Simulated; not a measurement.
# Zn2Al4Rh8, r2SCAN: a self-consistent calculation at fixed positions

Program: an electronic-structure code (development build), plane waves with its own PAW datasets. The cell is a known structure type with other elements put in, at an estimated volume. It was generated, and needn't be a real material.

## Input

Lengths are in Å, energies in eV and positions fractional. Keys for the starting density, mixing and convergence are left out.

```yaml
crystal:
  lattice:
    - [0.0, 4.44993217, 4.44993217]
    - [4.44993217, 0.0, 4.44993217]
    - [4.44993217, 4.44993217, 0.0]
  atoms:
    - { symbol: Zn, position: [0.125, 0.125, 0.125] }
    - { symbol: Zn, position: [0.875, 0.875, 0.875] }
    - { symbol: Al, position: [0.5, 0.5, 0.5] }
    - { symbol: Al, position: [0.0, 0.5, 0.5] }
    - { symbol: Al, position: [0.5, 0.5, 0.0] }
    - { symbol: Al, position: [0.5, 0.0, 0.5] }
    - { symbol: Rh, position: [0.2637, 0.2637, 0.2637] }
    - { symbol: Rh, position: [0.2911, 0.7363, 0.7363] }
    - { symbol: Rh, position: [0.2637, 0.2637, 0.7089] }
    - { symbol: Rh, position: [0.7363, 0.2911, 0.7363] }
    - { symbol: Rh, position: [0.7089, 0.2637, 0.2637] }
    - { symbol: Rh, position: [0.7363, 0.7363, 0.7363] }
    - { symbol: Rh, position: [0.2637, 0.7089, 0.2637] }
    - { symbol: Rh, position: [0.7363, 0.7363, 0.2911] }
kpoints:
  mp_grid: { grid: [4, 4, 4], shift: [0.0, 0.0, 0.0] }
magnetization:
  spin_polarized: false
scf:
  occupations: { method: fermi_dirac }
  lower_state_search: "off"
hamiltonian:
  pseudopotentials: { kind: paw }
  xc: r2scan
basis:
  ecutwfc: 500
```

## Result

- Free energy: -60118.8627 eV per cell, -4294.2045 eV per atom (its zero depends on the PAW datasets)
- Energy extrapolated to zero smearing: -60118.7574 eV per cell
- Valence electrons: 172
- k-points at the start of the run: 8
- Spin: not polarised

Electrons near each atom are the smooth valence density's integral over a sphere (radii in Å: Zn 1.40, Al 1.40, Rh 1.40). The spheres may overlap, only waves up to 11 Å⁻¹ are summed, and the values aren't ionic charges.

| Atom | Electrons |
|---|---|
| Zn 1 | 12.77 |
| Zn 2 | 12.77 |
| Al 3 | 5.25 |
| Al 4 | 5.25 |
| Al 5 | 5.25 |
| Al 6 | 5.25 |
| Rh 7 | 17.10 |
| Rh 8 | 17.10 |
| Rh 9 | 17.10 |
| Rh 10 | 17.10 |
| Rh 11 | 17.10 |
| Rh 12 | 17.10 |
| Rh 13 | 17.10 |
| Rh 14 | 17.10 |

Long-wave Fourier components of the smooth valence density, as its integral over the cell times exp(-iG·r), in electrons:

| h k l | d, Å | Re | Im |
|---|---|---|---|
| 0 0 1 | 5.138 | -3.76 | 0.00 |
| 0 1 0 | 5.138 | -3.76 | 0.00 |
| 1 0 0 | 5.138 | -3.76 | 0.00 |
| 1 1 1 | 5.138 | 3.76 | 0.00 |
| 0 1 -1 | 3.147 | 20.0 | 0.00 |
| 1 0 -1 | 3.147 | 20.0 | 0.00 |
| 1 1 2 | 3.147 | -20.0 | 0.00 |
| 1 2 1 | 3.147 | -20.0 | 0.00 |
| 1 -1 0 | 3.147 | 20.0 | 0.00 |
| 2 1 1 | 3.147 | -20.0 | 0.00 |
| 0 1 2 | 2.683 | -8.34 | 0.00 |
| 0 2 1 | 2.683 | -8.34 | 0.00 |
| 1 0 2 | 2.683 | -8.34 | 0.00 |
| 1 1 -1 | 2.683 | 8.34 | 0.00 |

This state isn't known to be the ground state.
